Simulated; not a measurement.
# CoCr, PBE with spin-orbit coupling: a self-consistent calculation at fixed positions

Program: an electronic-structure code (development build), plane waves with its own PAW datasets. The cell is a known structure type with other elements put in, at an estimated volume, with no exact symmetry. It was generated, and needn't be a real material.

## Input

Lengths are in Å, energies in eV and positions fractional. Keys for the starting density, mixing and convergence are left out.

```yaml
crystal:
  lattice:
    - [2.39653971, 0.01858987, 0.02517457]
    - [-0.04905631, 2.46970418, -0.02390215]
    - [-0.01397769, 0.03924591, 3.62509728]
  atoms:
    - { symbol: Co, position: [0.019150406, 0.028193853, 0.986384578], spin: 2.79, spin_axis: [0.0, 0.0, 1.0] }
    - { symbol: Cr, position: [0.492474397, 0.495414885, 0.490934855], spin: 2.79, spin_axis: [0.86603, 0.0, -0.5] }
kpoints:
  mp_grid: { grid: [7, 7, 5], shift: [0.5, 0.5, 0.5] }
magnetization:
  noncollinear: true
  spin_orbit: true
scf:
  occupations: { method: gaussian, width: 0.0583 }
hamiltonian:
  pseudopotentials: { kind: paw_fr }
  xc: pbe
basis:
  ecutwfc: 420
```

## Result

The moments were held by a constraint that the input above leaves out: spin_locking {"lock_directions": true}.

- Free energy: -8504.1255 eV per cell, -4252.0628 eV per atom (its zero depends on the PAW datasets)
- Energy extrapolated to zero smearing: -8504.1233 eV per cell
- Valence electrons: 31
- k-points at the start of the run: 245
- Spin: spinor wavefunctions
- Total spin moment of the cell: about (0.1, 0.0, 0.0) μB

Electrons near each atom are the smooth valence density's integral over a sphere (radii in Å: Co 1.39, Cr 1.40). The spheres may overlap, only waves up to 11 Å⁻¹ are summed, and the values aren't ionic charges. The spin moments are the program's own, under a smooth weight round each atom that overlaps its neighbours', so an atom can show some of a neighbour's spin and they needn't add up to the total.

| Atom | Electrons | Spin moment (x, y, z), μB |
|---|---|---|
| Co 1 | 17.32 | 0.00, 0.00, 0.00 |
| Cr 2 | 14.10 | 0.07, 0.00, -0.04 |

Long-wave Fourier components of the smooth valence density, as its integral over the cell times exp(-iG·r), in electrons:

| h k l | d, Å | Re | Im |
|---|---|---|---|
| 0 0 1 | 3.625 | 3.19 | 0.58 |
| 0 1 0 | 2.470 | 2.98 | -2.23 |
| 1 0 0 | 2.397 | 3.08 | -1.70 |
| 0 1 1 | 2.043 | 16.3 | -0.31 |
| 0 1 -1 | 2.040 | 16.0 | -2.70 |
| 1 0 1 | 2.005 | 16.0 | 0.35 |
| 1 0 -1 | 1.993 | 15.8 | -2.00 |
| 0 0 2 | 1.813 | 14.4 | 2.14 |
| 1 -1 0 | 1.731 | 13.7 | 0.57 |
| 1 1 0 | 1.710 | 13.2 | -1.99 |
| 1 -1 1 | 1.564 | 2.63 | 0.69 |
| 1 -1 -1 | 1.559 | 2.68 | -0.03 |
| 1 1 1 | 1.550 | 2.55 | -2.16 |
| 1 1 -1 | 1.543 | 2.14 | -2.81 |
